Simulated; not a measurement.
# Au4Se8Na4, PBE: a self-consistent calculation at fixed positions

Program: an electronic-structure code (development build), plane waves with its own PAW datasets. The cell is strained, with displaced atoms. It was generated, and needn't be a real material.

## Input

Lengths are in Å, energies in eV and positions fractional. Keys for the starting density, mixing and convergence are left out.

```yaml
crystal:
  lattice:
    - [7.137985, -0.084001, 0.023096]
    - [-0.100619, 8.531813, 0.059423]
    - [-1.782064, 0.067263, 6.39531]
  atoms:
    - { symbol: Au, position: [0.214812, 0.633381, 0.026211] }
    - { symbol: Au, position: [0.782747, 0.132707, 0.505641] }
    - { symbol: Au, position: [0.773047, 0.359023, 0.015413] }
    - { symbol: Au, position: [0.203927, 0.873223, 0.486532] }
    - { symbol: Se, position: [0.433903, 0.837884, 0.261204] }
    - { symbol: Se, position: [0.589351, 0.342636, 0.224892] }
    - { symbol: Se, position: [0.589974, 0.166004, 0.777458] }
    - { symbol: Se, position: [0.417733, 0.677908, 0.766676] }
    - { symbol: Na, position: [0.280522, 0.359598, 0.487828] }
    - { symbol: Na, position: [0.715767, 0.873549, 0.033123] }
    - { symbol: Na, position: [0.692293, 0.63144, 0.476938] }
    - { symbol: Na, position: [0.287421, 0.135353, 0.009224] }
    - { symbol: Se, position: [0.962533, 0.552999, 0.217763] }
    - { symbol: Se, position: [0.017456, 0.067834, 0.250396] }
    - { symbol: Se, position: [0.01349, 0.429471, 0.771736] }
    - { symbol: Se, position: [0.989992, 0.928125, 0.726972] }
kpoints:
  mp_grid: { grid: [3, 2, 3], shift: [0.5, 0.0, 0.0] }
magnetization:
  spin_polarized: false
scf:
  occupations: { method: fermi_dirac }
  lower_state_search: "off"
hamiltonian:
  pseudopotentials: { kind: paw }
  xc: pbe
basis:
  ecutwfc: 420
```

## Result

- Free energy: -102301.6679 eV per cell, -6393.8542 eV per atom (its zero depends on the PAW datasets)
- Energy extrapolated to zero smearing: -102301.6528 eV per cell
- Valence electrons: 240
- k-points at the start of the run: 10
- Spin: not polarised

Electrons near each atom are the smooth valence density's integral over a sphere (radii in Å: Au 1.40, Se 1.40, Na 1.40). The spheres may overlap, only waves up to 11 Å⁻¹ are summed, and the values aren't ionic charges.

| Atom | Electrons |
|---|---|
| Au 1 | 17.86 |
| Au 2 | 17.78 |
| Au 3 | 18.29 |
| Au 4 | 17.89 |
| Se 5 | 15.04 |
| Se 6 | 15.38 |
| Se 7 | 15.08 |
| Se 8 | 14.95 |
| Na 9 | 8.20 |
| Na 10 | 8.29 |
| Na 11 | 8.28 |
| Na 12 | 8.27 |
| Se 13 | 15.16 |
| Se 14 | 14.99 |
| Se 15 | 14.90 |
| Se 16 | 14.96 |

Long-wave Fourier components of the smooth valence density, as the integral over the cell of the density times exp(-iG·r), in electrons:

| h k l | d, Å | Re | Im |
|---|---|---|---|
| 0 1 0 | 8.529 | 1.69 | -2.01 |
| 1 0 0 | 6.881 | 13.5 | 4.22 |
| 0 0 1 | 6.401 | 7.74 | -9.20 |
| 1 0 -1 | 5.464 | -4.93 | 1.73 |
| 1 -1 0 | 5.406 | -44.2 | -0.37 |
| 1 1 0 | 5.307 | 45.8 | -4.34 |
| 0 1 1 | 5.155 | -27.0 | -1.27 |
| 0 1 -1 | 5.085 | -30.2 | -7.45 |
| 1 -1 -1 | 4.659 | -4.20 | -0.75 |
| 1 1 -1 | 4.545 | 5.31 | 2.38 |
| 0 2 0 | 4.265 | 0.29 | 4.18 |
| 1 0 1 | 4.168 | -0.87 | 3.45 |
| 1 -1 1 | 3.748 | -36.2 | -3.77 |
| 1 1 1 | 3.742 | -32.9 | 4.88 |

This state isn't known to be the ground state.
